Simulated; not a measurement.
# Cd3P, PBEsol with spin-orbit coupling: a self-consistent calculation at fixed positions

Program: an electronic-structure code (development build), plane waves with its own PAW datasets. The cell is a known structure type with other elements put in, then strained and with its atoms displaced. It was generated, and needn't be a real material.

## Input

Lengths are in Å, energies in eV and positions fractional. Keys for the starting density, mixing and convergence are left out.

```yaml
crystal:
  lattice:
    - [4.615664, -0.044619, 0.028135]
    - [-0.044619, 4.549981, -0.114537]
    - [0.028135, -0.114537, 4.459342]
  atoms:
    - { symbol: Cd, position: [0.056635, 0.49921, 0.487421] }
    - { symbol: Cd, position: [0.488338, 0.986053, 0.504366] }
    - { symbol: Cd, position: [0.50084, 0.497422, 0.984945] }
    - { symbol: P, position: [0.988258, 0.994402, 0.003696] }
kpoints:
  mp_grid: { grid: [4, 4, 4], shift: [0.0, 0.0, 0.5] }
magnetization:
  noncollinear: true
  spin_orbit: true
scf:
  occupations: { method: cold, width: 0.1995 }
hamiltonian:
  pseudopotentials: { kind: paw_fr }
  xc: pbesol
basis:
  ecutwfc: 420
```

## Result

- Free energy: -25298.9398 eV per cell, -6324.7350 eV per atom (its zero depends on the PAW datasets)
- Energy extrapolated to zero smearing: -25298.9438 eV per cell
- Valence electrons: 65
- k-points at the start of the run: 32
- Spin: spinor wavefunctions, with every site's spin moment under 0.01 μB

Electrons near each atom are the smooth valence density's integral over a sphere (radii in Å: Cd 1.40, P 1.39). The spheres may overlap, only waves up to 11 Å⁻¹ are summed, and the values aren't ionic charges.

| Atom | Electrons |
|---|---|
| Cd 1 | 18.62 |
| Cd 2 | 18.61 |
| Cd 3 | 18.63 |
| P 4 | 3.99 |

Long-wave Fourier components of the smooth valence density, as its integral over the cell times exp(-iG·r), in electrons:

| h k l | d, Å | Re | Im |
|---|---|---|---|
| 1 0 0 | 4.615 | -14.4 | -6.68 |
| 0 1 0 | 4.545 | -13.4 | 1.21 |
| 0 0 1 | 4.455 | -13.2 | 0.63 |
| 1 -1 0 | 3.269 | -11.2 | 5.00 |
| 0 1 -1 | 3.265 | -12.0 | -1.45 |
| 1 0 1 | 3.224 | -11.5 | 3.35 |
| 1 1 0 | 3.208 | -11.0 | 2.96 |
| 1 0 -1 | 3.187 | -10.7 | 8.90 |
| 0 1 1 | 3.104 | -11.8 | -1.18 |
| 1 -1 1 | 2.694 | 37.9 | -3.05 |
| 1 1 -1 | 2.638 | 36.4 | -3.68 |
| 1 -1 -1 | 2.581 | 35.8 | -6.28 |
| 1 1 1 | 2.570 | 36.2 | -0.28 |
| 2 0 0 | 2.307 | 30.4 | -5.49 |

This state isn't known to be the ground state.
